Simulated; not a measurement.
# Be, r2SCAN: a self-consistent calculation at fixed positions

Program: an electronic-structure code (development build), plane waves with its own PAW datasets. The cell is a known structure type with other elements put in, then strained and with its atoms displaced. It was generated, and needn't be a real material.

## Input

Lengths are in Å, energies in eV and positions fractional. Keys for the starting density, mixing and convergence are left out.

```yaml
crystal:
  lattice:
    - [-0.024007, 1.616209, 1.656813]
    - [1.620222, -0.009765, 1.642571]
    - [1.654833, 1.636578, -0.044376]
  atoms:
    - { symbol: Be, position: [0.043757, 0.045459, 0.960957] }
kpoints:
  mp_grid: { grid: [9, 9, 9], shift: [0.5, 0.5, 0.0] }
magnetization:
  spin_polarized: false
scf:
  occupations: { method: fermi_dirac }
  lower_state_search: "off"
hamiltonian:
  pseudopotentials: { kind: paw }
  xc: r2scan
basis:
  ecutwfc: 500
```

## Result

- Free energy: -93.1983 eV per cell, -93.1983 eV per atom (its zero depends on the PAW datasets)
- Energy extrapolated to zero smearing: -93.1953 eV per cell
- Valence electrons: 2
- k-points at the start of the run: 365
- Spin: not polarised

Electrons near each atom are the smooth valence density's integral over a sphere (radii in Å: Be 1.31). The spheres may overlap, only waves up to 11 Å⁻¹ are summed, and the values aren't ionic charges.

| Atom | Electrons |
|---|---|
| Be 1 | 2.10 |

Long-wave Fourier components of the smooth valence density, as its integral over the cell times exp(-iG·r), in electrons:

| h k l | d, Å | Re | Im |
|---|---|---|---|
| 0 1 0 | 1.891 | -0.02 | 0.01 |
| 1 1 1 | 1.876 | -0.03 | 0.01 |
| 1 1 0 | 1.671 | -0.05 | 0.03 |
| 0 1 1 | 1.649 | -0.06 | 0.00 |
| 1 0 1 | 1.631 | -0.06 | 0.00 |
| 1 0 -1 | 1.195 | -0.02 | 0.01 |
| 0 1 -1 | 1.178 | -0.02 | 0.01 |
| 1 1 2 | 1.163 | -0.03 | 0.00 |
| 2 1 1 | 1.157 | -0.02 | 0.02 |
| 1 -1 0 | 1.156 | -0.03 | 0.00 |
| 1 2 1 | 1.153 | -0.02 | 0.02 |

This state isn't known to be the ground state.
